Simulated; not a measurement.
# In2Ce4Ge4, PBE: a self-consistent calculation at fixed positions

Program: an electronic-structure code (development build), plane waves with its own PAW datasets. The cell is strained, with displaced atoms. It was generated, and needn't be a real material.

## Input

Lengths are in Å, energies in eV and positions fractional. Keys for the starting density, mixing and convergence are left out.

```yaml
crystal:
  lattice:
    - [7.539263, 0.078291, -0.05929]
    - [0.078291, 7.767702, -0.178953]
    - [-0.034345, -0.103662, 4.409704]
  atoms:
    - { symbol: In, position: [0.003721, 0.99508, 0.026724] }
    - { symbol: In, position: [0.503696, 0.498203, 0.964608] }
    - { symbol: Ce, position: [0.205069, 0.691397, 0.485326] }
    - { symbol: Ce, position: [0.317733, 0.150046, 0.542459] }
    - { symbol: Ce, position: [0.842051, 0.304439, 0.454543] }
    - { symbol: Ce, position: [0.678774, 0.798721, 0.484261] }
    - { symbol: Ge, position: [0.383605, 0.914685, 0.974669] }
    - { symbol: Ge, position: [0.120979, 0.374853, 0.048862] }
    - { symbol: Ge, position: [0.612928, 0.129068, 0.992572] }
    - { symbol: Ge, position: [0.862607, 0.586393, 0.988399] }
kpoints:
  mp_grid: { grid: [3, 3, 4], shift: [0.5, 0.5, 0.0] }
magnetization:
  spin_polarized: false
scf:
  occupations: { method: fermi_dirac }
  lower_state_search: "off"
hamiltonian:
  pseudopotentials: { kind: paw }
  xc: pbe
basis:
  ecutwfc: 420
```

## Result

- Free energy: -54683.4992 eV per cell, -5468.3499 eV per atom (its zero depends on the PAW datasets)
- Energy extrapolated to zero smearing: -54683.0414 eV per cell
- Valence electrons: 130
- k-points at the start of the run: 19
- Spin: not polarised

Electrons near each atom are the smooth valence density's integral over a sphere (radii in Å: In 1.40, Ce 1.40, Ge 1.40). The spheres may overlap, only waves up to 11 Å⁻¹ are summed, and the values aren't ionic charges.

| Atom | Electrons |
|---|---|
| In 1 | 11.45 |
| In 2 | 11.44 |
| Ce 3 | 9.30 |
| Ce 4 | 9.40 |
| Ce 5 | 9.35 |
| Ce 6 | 9.30 |
| Ge 7 | 13.16 |
| Ge 8 | 13.00 |
| Ge 9 | 13.03 |
| Ge 10 | 13.00 |

Long-wave Fourier components of the smooth valence density, as its integral over the cell times exp(-iG·r), in electrons:

| h k l | d, Å | Re | Im |
|---|---|---|---|
| 0 1 0 | 7.760 | 1.79 | -3.73 |
| 1 0 0 | 7.537 | -1.90 | -0.63 |
| 1 1 0 | 5.462 | -11.7 | -8.41 |
| 1 -1 0 | 5.354 | -11.6 | -3.28 |
| 0 0 1 | 4.406 | 35.8 | -1.32 |
| 0 1 -1 | 3.910 | 1.38 | -6.94 |
| 0 2 0 | 3.880 | 11.0 | -2.01 |
| 1 0 -1 | 3.829 | -2.39 | 10.6 |
| 1 0 1 | 3.779 | -0.43 | -6.77 |
| 2 0 0 | 3.769 | 3.78 | 1.46 |
| 0 1 1 | 3.757 | -3.35 | -3.53 |
| 1 1 -1 | 3.504 | -4.18 | -0.17 |
| 1 2 0 | 3.478 | 11.8 | 2.51 |
| 1 -1 1 | 3.438 | 4.61 | -4.26 |

This state isn't known to be the ground state.
